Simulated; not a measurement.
# Ge2Be2La2, r2SCAN: a self-consistent calculation at fixed positions

Program: an electronic-structure code (development build), plane waves with its own PAW datasets. The cell is a known structure type with other elements put in, at an estimated volume. It was generated, and needn't be a real material.

## Input

Lengths are in Å, energies in eV and positions fractional. Keys for the starting density, mixing and convergence are left out.

```yaml
crystal:
  lattice:
    - [2.168973, 3.756772, 0.0]
    - [-2.168973, 3.756772, 0.0]
    - [0.0, 0.0, 7.514496]
  atoms:
    - { symbol: Ge, position: [0.3333, 0.3334, 0.4582] }
    - { symbol: Ge, position: [0.6666, 0.6667, 0.9582] }
    - { symbol: Be, position: [0.3333, 0.3334, 0.0014] }
    - { symbol: Be, position: [0.6666, 0.6667, 0.5014] }
    - { symbol: La, position: [0.0, 0.0, 0.25] }
    - { symbol: La, position: [0.0, 0.0, 0.75] }
kpoints:
  mp_grid: { grid: [5, 5, 3], shift: [0.0, 0.0, 0.5] }
magnetization:
  spin_polarized: false
scf:
  occupations: { method: methfessel_paxton, width: 0.0117 }
  lower_state_search: "off"
hamiltonian:
  pseudopotentials: { kind: paw }
  xc: r2scan
basis:
  ecutwfc: 500
```

## Result

- Free energy: -21324.3614 eV per cell, -3554.0602 eV per atom (its zero depends on the PAW datasets)
- Energy extrapolated to zero smearing: -21324.3612 eV per cell
- Valence electrons: 54
- k-points at the start of the run: 24
- Spin: not polarised

Electrons near each atom are the smooth valence density's integral over a sphere (radii in Å: Ge 1.40, Be 1.31, La 1.40). The spheres may overlap, only waves up to 11 Å⁻¹ are summed, and the values aren't ionic charges.

| Atom | Electrons |
|---|---|
| Ge 1 | 13.16 |
| Ge 2 | 13.16 |
| Be 3 | 1.69 |
| Be 4 | 1.69 |
| La 5 | 8.27 |
| La 6 | 8.27 |

Long-wave Fourier components of the smooth valence density, as its integral over the cell times exp(-iG·r), in electrons:

| h k l | d, Å | Re | Im |
|---|---|---|---|
| 0 0 2 | 3.757 | 9.44 | 11.0 |
| 1 1 0 | 3.757 | -0.79 | 0.00 |
| 0 1 0 | 3.757 | -0.79 | 0.00 |
| 1 0 0 | 3.757 | -0.79 | 0.00 |
| 1 1 1 | 3.360 | 4.67 | -16.1 |
| 1 1 -1 | 3.360 | -4.67 | -16.1 |
| 0 1 1 | 3.360 | -4.66 | 16.1 |
| 0 1 -1 | 3.360 | 4.67 | 16.1 |
| 1 0 1 | 3.360 | -4.67 | 16.1 |
| 1 0 -1 | 3.360 | 4.66 | 16.1 |
| 1 1 2 | 2.657 | -14.3 | -4.52 |
| 1 1 -2 | 2.657 | -14.3 | 4.52 |
| 0 1 2 | 2.657 | -14.4 | -4.52 |
| 0 1 -2 | 2.657 | -14.4 | 4.53 |

This state isn't known to be the ground state.
